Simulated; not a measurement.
# Ni2P2Tm, PBE: a self-consistent calculation at fixed positions

Program: an electronic-structure code (development build), plane waves with its own PAW datasets. The cell is strained, with displaced atoms. It was generated, and needn't be a real material.

## Input

Lengths are in Å, energies in eV and positions fractional. Keys for the starting density, mixing and convergence are left out.

```yaml
crystal:
  lattice:
    - [-0.032062, 3.914783, 0.020426]
    - [3.850186, -0.032062, -0.000393]
    - [1.909541, 1.916489, -4.6769]
  atoms:
    - { symbol: Ni, position: [0.759926, 0.265175, 0.47206] }
    - { symbol: Ni, position: [0.270729, 0.764341, 0.505483] }
    - { symbol: P, position: [0.409257, 0.404545, 0.252675] }
    - { symbol: P, position: [0.588687, 0.603385, 0.77885] }
    - { symbol: Tm, position: [0.975454, 0.969679, 0.993464] }
kpoints:
  mp_grid: { grid: [5, 5, 4], shift: [0.5, 0.0, 0.0] }
magnetization:
  spin_polarized: false
scf:
  occupations: { method: fermi_dirac }
  lower_state_search: "off"
hamiltonian:
  pseudopotentials: { kind: paw }
  xc: pbe
basis:
  ecutwfc: 420
```

## Result

- Free energy: -26106.5433 eV per cell, -5221.3087 eV per atom (its zero depends on the PAW datasets)
- Energy extrapolated to zero smearing: -26106.3543 eV per cell
- Valence electrons: 69
- k-points at the start of the run: 51
- Spin: not polarised

Electrons near each atom are the smooth valence density's integral over a sphere (radii in Å: Ni 1.38, P 1.39, Tm 1.40). The spheres may overlap, only waves up to 11 Å⁻¹ are summed, and the values aren't ionic charges.

| Atom | Electrons |
|---|---|
| Ni 1 | 18.15 |
| Ni 2 | 18.14 |
| P 3 | 5.29 |
| P 4 | 4.99 |
| Tm 5 | 21.06 |

Long-wave Fourier components of the smooth valence density, as its integral over the cell times exp(-iG·r), in electrons:

| h k l | d, Å | Re | Im |
|---|---|---|---|
| 0 0 1 | 4.687 | -11.8 | -1.51 |
| 1 0 0 | 3.626 | 12.0 | 2.78 |
| 1 0 1 | 3.599 | 18.2 | 3.56 |
| 0 1 1 | 3.561 | 10.7 | 4.45 |
| 0 1 0 | 3.561 | 12.9 | 3.41 |
| 1 -1 0 | 2.768 | -8.27 | -0.36 |
| 1 1 1 | 2.722 | -9.18 | 8.32 |
| 1 0 -1 | 2.454 | 12.9 | 1.95 |
| 1 0 2 | 2.429 | 8.87 | 2.66 |
| 0 1 2 | 2.426 | 19.5 | 3.63 |
| 0 1 -1 | 2.426 | 17.1 | 1.68 |
| 1 -1 -1 | 2.391 | 37.6 | -2.78 |
| 1 -1 1 | 2.375 | 37.1 | 1.65 |
| 1 1 0 | 2.361 | 36.6 | 0.04 |

This state isn't known to be the ground state.
